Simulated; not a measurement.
# Si2Mo10B4, PBE: a self-consistent calculation at fixed positions

Program: an electronic-structure code (development build), plane waves with its own PAW datasets. The cell is strained, with displaced atoms. It was generated, and needn't be a real material.

## Input

Lengths are in Å, energies in eV and positions fractional. Keys for the starting density, mixing and convergence are left out.

```yaml
crystal:
  lattice:
    - [0.000987, 5.927022, 0.012609]
    - [5.944275, 0.000987, -0.007082]
    - [2.979128, 2.952437, -5.44099]
  atoms:
    - { symbol: Si, position: [0.247284, 0.247519, 0.510121] }
    - { symbol: Si, position: [0.743692, 0.748753, 0.511933] }
    - { symbol: Mo, position: [0.800588, 0.285416, 0.714808] }
    - { symbol: Mo, position: [0.301899, 0.486085, 0.710292] }
    - { symbol: Mo, position: [0.492265, 0.990064, 0.701442] }
    - { symbol: Mo, position: [0.98333, 0.818822, 0.70262] }
    - { symbol: Mo, position: [0.713911, 0.526027, 0.276642] }
    - { symbol: Mo, position: [0.218764, 0.696004, 0.277688] }
    - { symbol: Mo, position: [0.018549, 0.196925, 0.277608] }
    - { symbol: Mo, position: [0.52018, 0.031459, 0.27622] }
    - { symbol: Mo, position: [0.989267, 0.005581, 0.999137] }
    - { symbol: Mo, position: [0.501412, 0.509506, 0.99791] }
    - { symbol: B, position: [0.855018, 0.388871, 0.009123] }
    - { symbol: B, position: [0.38027, 0.129519, 0.006345] }
    - { symbol: B, position: [0.12064, 0.625519, 0.00341] }
    - { symbol: B, position: [0.633017, 0.885183, 0.998571] }
kpoints:
  mp_grid: { grid: [4, 4, 4], shift: [0.0, 0.5, 0.0] }
magnetization:
  spin_polarized: false
scf:
  occupations: { method: fermi_dirac }
  lower_state_search: "off"
hamiltonian:
  pseudopotentials: { kind: paw }
  xc: pbe
basis:
  ecutwfc: 420
```

## Result

- Free energy: -51460.7091 eV per cell, -3216.2943 eV per atom (its zero depends on the PAW datasets)
- Energy extrapolated to zero smearing: -51460.5577 eV per cell
- Valence electrons: 160
- k-points at the start of the run: 32
- Spin: not polarised

Electrons near each atom are the smooth valence density's integral over a sphere (radii in Å: Si 1.40, Mo 1.40, B 1.15). The spheres may overlap, only waves up to 11 Å⁻¹ are summed, and the values aren't ionic charges.

| Atom | Electrons |
|---|---|
| Si 1 | 4.41 |
| Si 2 | 4.31 |
| Mo 3 | 13.12 |
| Mo 4 | 12.99 |
| Mo 5 | 13.07 |
| Mo 6 | 13.08 |
| Mo 7 | 13.13 |
| Mo 8 | 13.03 |
| Mo 9 | 13.08 |
| Mo 10 | 13.14 |
| Mo 11 | 13.23 |
| Mo 12 | 13.27 |
| B 13 | 3.24 |
| B 14 | 3.20 |
| B 15 | 3.19 |
| B 16 | 3.34 |

Long-wave Fourier components of the smooth valence density, as its integral over the cell times exp(-iG·r), in electrons:

| h k l | d, Å | Re | Im |
|---|---|---|---|
| 0 0 1 | 5.444 | 6.97 | -0.68 |
| 0 1 1 | 5.223 | -0.83 | 1.87 |
| 1 0 0 | 5.215 | -0.70 | 1.96 |
| 0 1 0 | 5.212 | 2.11 | -1.18 |
| 1 0 1 | 5.196 | -0.66 | 1.54 |
| 1 1 1 | 4.198 | -4.49 | 0.76 |
| 1 -1 0 | 4.196 | -2.47 | 3.34 |
| 1 -1 -1 | 3.331 | 16.2 | -0.70 |
| 1 1 0 | 3.326 | 16.3 | 1.13 |
| 1 1 2 | 3.322 | 15.1 | 0.62 |
| 1 -1 1 | 3.316 | 13.7 | 2.19 |
| 1 0 -1 | 3.101 | 0.51 | 0.94 |
| 0 1 2 | 3.101 | -0.06 | -0.24 |
| 0 1 -1 | 3.094 | -1.56 | -1.65 |

This state isn't known to be the ground state.
